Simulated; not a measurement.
# Sb2H2S6, PBE: a self-consistent calculation at fixed positions

Program: an electronic-structure code (development build), plane waves with its own PAW datasets. The cell is a known structure type with other elements put in, at an estimated volume. It was generated, and needn't be a real material.

## Input

Lengths are in Å, energies in eV and positions fractional. Keys for the starting density, mixing and convergence are left out.

```yaml
crystal:
  lattice:
    - [6.493987, 0.0, 0.0]
    - [-3.246994, 5.623959, 0.0]
    - [0.0, 0.0, 5.430364]
  atoms:
    - { symbol: Sb, position: [0.3333, 0.6667, 0.75] }
    - { symbol: Sb, position: [0.6666, 0.3333, 0.25] }
    - { symbol: H, position: [0.0, 0.0, 0.0] }
    - { symbol: H, position: [0.0, 0.0, 0.5] }
    - { symbol: S, position: [0.16531, 0.33062, 0.25] }
    - { symbol: S, position: [0.83469, 0.16531, 0.75] }
    - { symbol: S, position: [0.66938, 0.83469, 0.25] }
    - { symbol: S, position: [0.83469, 0.66938, 0.75] }
    - { symbol: S, position: [0.16531, 0.83469, 0.25] }
    - { symbol: S, position: [0.33062, 0.16531, 0.75] }
kpoints:
  mp_grid: { grid: [3, 3, 4], shift: [0.0, 0.0, 0.0] }
magnetization:
  spin_polarized: false
scf:
  occupations: { method: fermi_dirac, width: 0.0478 }
  lower_state_search: "off"
hamiltonian:
  pseudopotentials: { kind: paw }
  xc: pbe
basis:
  ecutwfc: 420
```

## Result

- Free energy: -18403.4366 eV per cell, -1840.3437 eV per atom (its zero depends on the PAW datasets)
- Energy extrapolated to zero smearing: -18403.3987 eV per cell
- Valence electrons: 68
- k-points at the start of the run: 12
- Spin: not polarised

Electrons near each atom are the smooth valence density's integral over a sphere (radii in Å: Sb 1.40, H 0.66, S 1.32). The spheres may overlap, only waves up to 11 Å⁻¹ are summed, and the values aren't ionic charges.

| Atom | Electrons |
|---|---|
| Sb 1 | 12.56 |
| Sb 2 | 12.56 |
| H 3 | 0.41 |
| H 4 | 0.41 |
| S 5 | 4.92 |
| S 6 | 4.92 |
| S 7 | 4.92 |
| S 8 | 4.92 |
| S 9 | 4.92 |
| S 10 | 4.92 |

Long-wave Fourier components of the smooth valence density, as its integral over the cell times exp(-iG·r), in electrons:

| h k l | d, Å | Re | Im |
|---|---|---|---|
| 0 1 0 | 5.624 | -5.71 | 0.00 |
| 1 0 0 | 5.624 | -5.72 | 0.00 |
| 1 -1 0 | 5.624 | -5.72 | 0.00 |
| 0 1 1 | 3.906 | -11.9 | 0.00 |
| 0 1 -1 | 3.906 | 11.9 | 0.00 |
| 1 0 1 | 3.906 | 11.9 | 0.01 |
| 1 0 -1 | 3.906 | -11.9 | -0.01 |
| 1 -1 1 | 3.906 | -11.9 | -0.01 |
| 1 -1 -1 | 3.906 | 11.9 | 0.01 |
| 1 1 0 | 3.247 | 13.8 | 0.01 |
| 1 -2 0 | 3.247 | 13.8 | 0.01 |
| 2 -1 0 | 3.247 | 13.8 | 0.01 |
| 0 2 0 | 2.812 | -14.0 | 0.00 |
| 2 0 0 | 2.812 | -14.0 | -0.01 |

This state isn't known to be the ground state.
